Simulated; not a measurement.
# Fe2C2O6, r2SCAN: a self-consistent calculation at fixed positions

Program: an electronic-structure code (development build), plane waves with its own PAW datasets. The cell matches entry 9015997 of the Crystallography Open Database, at 1.041 times its volume per atom.

## Input

Lengths are in Å, energies in eV and positions fractional. Keys for the starting density, mixing and convergence are left out.

```yaml
crystal:
  lattice:
    - [2.21287757, 1.27760109, 4.30380617]
    - [-2.21287757, 1.27760109, 4.30380617]
    - [0.0, -2.55521231, 4.30380617]
  atoms:
    - { symbol: Fe, position: [0.0, 0.0, 0.0] }
    - { symbol: Fe, position: [0.5, 0.5, 0.5] }
    - { symbol: C, position: [0.25, 0.25, 0.25] }
    - { symbol: C, position: [0.75, 0.75, 0.75] }
    - { symbol: O, position: [0.5385, 0.9615, 0.25] }
    - { symbol: O, position: [0.25, 0.5385, 0.9615] }
    - { symbol: O, position: [0.9615, 0.25, 0.5385] }
    - { symbol: O, position: [0.4615, 0.0385, 0.75] }
    - { symbol: O, position: [0.75, 0.4615, 0.0385] }
    - { symbol: O, position: [0.0385, 0.75, 0.4615] }
kpoints:
  mp_grid: { grid: [5, 5, 5], shift: [0.0, 0.0, 0.0] }
magnetization:
  spin_polarized: false
scf:
  occupations: { method: fermi_dirac, width: 0.0727 }
  lower_state_search: "off"
hamiltonian:
  pseudopotentials: { kind: paw }
  xc: r2scan
basis:
  ecutwfc: 500
```

## Result

- Free energy: -12882.5100 eV per cell, -1288.2510 eV per atom (its zero depends on the PAW datasets)
- Energy extrapolated to zero smearing: -12882.5100 eV per cell
- Valence electrons: 76
- k-points at the start of the run: 19
- Spin: not polarised

Electrons near each atom are the smooth valence density's integral over a sphere (radii in Å: Fe 1.40, C 1.06, O 0.95). The spheres may overlap, only waves up to 11 Å⁻¹ are summed, and the values aren't ionic charges.

| Atom | Electrons |
|---|---|
| Fe 1 | 17.03 |
| Fe 2 | 17.03 |
| C 3 | 6.09 |
| C 4 | 6.09 |
| O 5 | 6.11 |
| O 6 | 6.11 |
| O 7 | 6.11 |
| O 8 | 6.11 |
| O 9 | 6.11 |
| O 10 | 6.11 |

Long-wave Fourier components of the smooth valence density, as its integral over the cell times exp(-iG·r), in electrons:

| h k l | d, Å | Re | Im |
|---|---|---|---|
| 0 1 1 | 3.296 | 14.7 | 0.00 |
| 1 0 1 | 3.296 | 14.7 | 0.00 |
| 1 1 0 | 3.296 | 14.7 | 0.00 |
| 1 1 2 | 2.469 | 27.4 | 0.00 |
| 1 2 1 | 2.469 | 27.4 | 0.00 |
| 2 1 1 | 2.469 | 27.4 | 0.00 |
| 0 1 -1 | 2.213 | 11.8 | 0.00 |
| 1 0 -1 | 2.213 | 11.8 | 0.00 |
| 1 -1 0 | 2.213 | 11.8 | 0.00 |
| 2 2 2 | 2.152 | -4.43 | 0.00 |
| 0 1 2 | 1.968 | -14.4 | 0.00 |
| 1 0 2 | 1.968 | 14.4 | 0.00 |
| 1 2 0 | 1.968 | -14.4 | 0.00 |
| 2 1 0 | 1.968 | 14.4 | 0.00 |

This state isn't known to be the ground state.
